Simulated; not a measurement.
# Cd2AuCu, PBE with spin-orbit coupling: a self-consistent calculation at fixed positions

Program: an electronic-structure code (development build), plane waves with its own PAW datasets. The cell is a known structure type with other elements put in, then strained and with its atoms displaced. It was generated, and needn't be a real material.

## Input

Lengths are in Å, energies in eV and positions fractional. Keys for the starting density, mixing and convergence are left out.

```yaml
crystal:
  lattice:
    - [0.015143, 3.312421, 3.36802]
    - [3.381891, -0.017639, 3.400802]
    - [3.343984, 3.307296, 0.020268]
  atoms:
    - { symbol: Cd, position: [0.315791, 0.180185, 0.239192] }
    - { symbol: Cd, position: [0.716883, 0.727808, 0.791651] }
    - { symbol: Au, position: [0.993754, 0.016476, 0.989818] }
    - { symbol: Cu, position: [0.507569, 0.48892, 0.522473] }
kpoints:
  mp_grid: { grid: [5, 5, 5], shift: [0.5, 0.0, 0.0] }
magnetization:
  noncollinear: true
  spin_orbit: true
scf:
  occupations: { method: methfessel_paxton, width: 0.0113 }
hamiltonian:
  pseudopotentials: { kind: paw_fr }
  xc: pbe
basis:
  ecutwfc: 420
```

## Result

- Free energy: -36326.4858 eV per cell, -9081.6214 eV per atom (its zero depends on the PAW datasets)
- Energy extrapolated to zero smearing: -36326.4858 eV per cell
- Valence electrons: 78
- k-points at the start of the run: 63
- Spin: spinor wavefunctions, with every site's spin moment under 0.01 μB

Electrons near each atom are the smooth valence density's integral over a sphere (radii in Å: Cd 1.40, Au 1.40, Cu 1.40). The spheres may overlap, only waves up to 11 Å⁻¹ are summed, and the values aren't ionic charges.

| Atom | Electrons |
|---|---|
| Cd 1 | 18.81 |
| Cd 2 | 18.76 |
| Au 3 | 17.84 |
| Cu 4 | 18.27 |

Long-wave Fourier components of the smooth valence density, as its integral over the cell times exp(-iG·r), in electrons:

| h k l | d, Å | Re | Im |
|---|---|---|---|
| 0 1 0 | 3.901 | 2.46 | -1.25 |
| 1 1 1 | 3.874 | -1.97 | 1.90 |
| 1 0 0 | 3.851 | -11.4 | 2.29 |
| 0 0 1 | 3.843 | 3.18 | 2.66 |
| 1 1 0 | 3.374 | 0.09 | -5.80 |
| 0 1 1 | 3.355 | 1.13 | -6.86 |
| 1 0 1 | 3.319 | -0.20 | 4.09 |
| 1 2 1 | 2.398 | 42.6 | 6.59 |
| 0 1 -1 | 2.370 | 42.0 | 9.52 |
| 1 -1 0 | 2.367 | 40.0 | -7.78 |
| 2 1 1 | 2.362 | 42.7 | -2.05 |
| 1 0 -1 | 2.361 | 41.4 | 0.87 |
| 1 1 2 | 2.351 | 42.9 | -2.88 |
| 1 2 0 | 2.043 | -4.17 | -2.17 |

This state isn't known to be the ground state.
